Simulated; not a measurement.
# Ti4Ge4Ce4, PBE: a self-consistent calculation at fixed positions

Program: an electronic-structure code (development build), plane waves with its own PAW datasets. The cell is a known structure type with other elements put in, at an estimated volume. It was generated, and needn't be a real material.

## Input

Lengths are in Å, energies in eV and positions fractional. Keys for the starting density, mixing and convergence are left out.

```yaml
crystal:
  lattice:
    - [4.07098399, 4.07098399, 0.0]
    - [0.0, 4.07098399, 7.67573314]
    - [4.07098399, 0.0, 7.67573314]
  atoms:
    - { symbol: Ti, position: [0.0, 0.25, 0.75], spin: 1.0 }
    - { symbol: Ti, position: [0.5, 0.75, 0.25], spin: 1.0 }
    - { symbol: Ti, position: [0.0, 0.75, 0.25], spin: 1.0 }
    - { symbol: Ti, position: [0.5, 0.25, 0.75], spin: 1.0 }
    - { symbol: Ge, position: [0.1205, 0.1295, 0.1295] }
    - { symbol: Ge, position: [0.6205, 0.6295, 0.6295] }
    - { symbol: Ge, position: [0.3795, 0.3705, 0.3705] }
    - { symbol: Ge, position: [0.8795, 0.8705, 0.8705] }
    - { symbol: Ce, position: [0.422, 0.828, 0.828], spin: 1.0 }
    - { symbol: Ce, position: [0.922, 0.328, 0.328], spin: 1.0 }
    - { symbol: Ce, position: [0.078, 0.672, 0.672], spin: 1.0 }
    - { symbol: Ce, position: [0.578, 0.172, 0.172], spin: 1.0 }
kpoints:
  mp_grid: { grid: [4, 4, 4], shift: [0.0, 0.5, 0.5] }
magnetization:
  spin_polarized: true
scf:
  occupations: { method: fermi_dirac }
hamiltonian:
  pseudopotentials: { kind: paw }
  xc: pbe
basis:
  ecutwfc: 420
```

## Result

- Free energy: -53487.5278 eV per cell, -4457.2940 eV per atom (its zero depends on the PAW datasets)
- Energy extrapolated to zero smearing: -53487.0956 eV per cell
- Valence electrons: 152
- k-points at the start of the run: 11
- Spin: collinear
- Total spin moment of the cell: about 1.8 μB

Electrons near each atom are the smooth valence density's integral over a sphere (radii in Å: Ti 1.40, Ge 1.40, Ce 1.40). The spheres may overlap, only waves up to 11 Å⁻¹ are summed, and the values aren't ionic charges. The spin moments are the program's own, from other spheres that don't overlap.

| Atom | Electrons | Spin moment, μB |
|---|---|---|
| Ti 1 | 10.80 | -0.08 |
| Ti 2 | 10.80 | -0.08 |
| Ti 3 | 10.80 | -0.08 |
| Ti 4 | 10.80 | -0.08 |
| Ge 5 | 13.18 | 0.00 |
| Ge 6 | 13.18 | 0.00 |
| Ge 7 | 13.18 | 0.00 |
| Ge 8 | 13.18 | 0.00 |
| Ce 9 | 9.41 | 0.38 |
| Ce 10 | 9.41 | 0.38 |
| Ce 11 | 9.41 | 0.38 |
| Ce 12 | 9.41 | 0.38 |

Long-wave Fourier components of the smooth valence density, as its integral over the cell times exp(-iG·r), in electrons:

| h k l | d, Å | Re | Im |
|---|---|---|---|
| 0 1 1 | 7.676 | 18.3 | 0.00 |
| 0 2 2 | 3.838 | -19.2 | 0.00 |
| 1 0 -1 | 3.596 | 22.8 | 0.00 |
| 1 1 2 | 3.596 | -22.8 | 0.00 |
| 1 -1 0 | 3.596 | 22.8 | 0.00 |
| 1 2 1 | 3.596 | -22.8 | 0.00 |
| 0 1 -1 | 2.879 | 26.7 | 0.00 |
| 2 1 1 | 2.879 | -26.7 | 0.00 |
| 1 2 3 | 2.793 | -10.3 | 0.00 |
| 1 3 2 | 2.793 | -10.3 | 0.00 |
| 1 -2 -1 | 2.793 | 10.3 | 0.00 |
| 1 -1 -2 | 2.793 | 10.3 | 0.00 |
| 0 0 2 | 2.695 | -36.7 | 0.00 |
| 0 2 0 | 2.695 | -36.7 | 0.00 |

This state isn't known to be the ground state. An open f shell has many self-consistent states, and a run often ends in a higher one.
